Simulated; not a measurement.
# Tl2YSeO4, r2SCAN: a self-consistent calculation at fixed positions

Program: an electronic-structure code (development build), plane waves with its own PAW datasets. The cell is a known structure type with other elements put in, at an estimated volume. It was generated, and needn't be a real material.

## Input

Lengths are in Å, energies in eV and positions fractional. Keys for the starting density, mixing and convergence are left out.

```yaml
crystal:
  lattice:
    - [3.753848, 0.0, 0.0]
    - [0.0, 3.753848, 0.0]
    - [0.0, 0.0, 9.199465]
  atoms:
    - { symbol: Tl, position: [0.5, 0.5, 0.7414] }
    - { symbol: Tl, position: [0.5, 0.5, 0.2586] }
    - { symbol: "Y", position: [0.0, 0.0, 0.0] }
    - { symbol: Se, position: [0.0, 0.0, 0.5] }
    - { symbol: O, position: [0.5, 0.0, 0.858] }
    - { symbol: O, position: [0.0, 0.5, 0.858] }
    - { symbol: O, position: [0.5, 0.0, 0.142] }
    - { symbol: O, position: [0.0, 0.5, 0.142] }
kpoints:
  mp_grid: { grid: [5, 5, 2], shift: [0.5, 0.5, 0.0] }
magnetization:
  spin_polarized: false
scf:
  occupations: { method: fermi_dirac, width: 0.0742 }
  lower_state_search: "off"
hamiltonian:
  pseudopotentials: { kind: paw }
  xc: r2scan
basis:
  ecutwfc: 500
```

## Result

- Free energy: -34528.7869 eV per cell, -4316.0984 eV per atom (its zero depends on the PAW datasets)
- Energy extrapolated to zero smearing: -34528.7372 eV per cell
- Valence electrons: 77
- k-points at the start of the run: 12
- Spin: not polarised

Electrons near each atom are the smooth valence density's integral over a sphere (radii in Å: Tl 1.40, Y 1.40, Se 1.40, O 0.95). The spheres may overlap, only waves up to 11 Å⁻¹ are summed, and the values aren't ionic charges.

| Atom | Electrons |
|---|---|
| Tl 1 | 11.32 |
| Tl 2 | 11.32 |
| Y 3 | 9.14 |
| Se 4 | 14.71 |
| O 5 | 5.74 |
| O 6 | 5.74 |
| O 7 | 5.74 |
| O 8 | 5.74 |

Long-wave Fourier components of the smooth valence density, as its integral over the cell times exp(-iG·r), in electrons:

| h k l | d, Å | Re | Im |
|---|---|---|---|
| 0 0 1 | 9.200 | 8.13 | 0.00 |
| 0 0 2 | 4.600 | -2.67 | 0.00 |
| 0 1 0 | 3.754 | 2.30 | 0.00 |
| 1 0 0 | 3.754 | 2.30 | 0.00 |
| 0 1 1 | 3.476 | -4.74 | 0.00 |
| 0 1 -1 | 3.476 | -4.74 | 0.00 |
| 1 0 1 | 3.476 | -4.74 | 0.00 |
| 1 0 -1 | 3.476 | -4.74 | 0.00 |
| 0 0 3 | 3.067 | -19.7 | 0.00 |
| 0 1 2 | 2.908 | 29.0 | 0.00 |
| 0 1 -2 | 2.908 | 29.0 | 0.00 |
| 1 0 2 | 2.908 | 29.0 | 0.00 |
| 1 0 -2 | 2.908 | 29.0 | 0.00 |
| 1 1 0 | 2.654 | 9.86 | 0.00 |

This state isn't known to be the ground state.
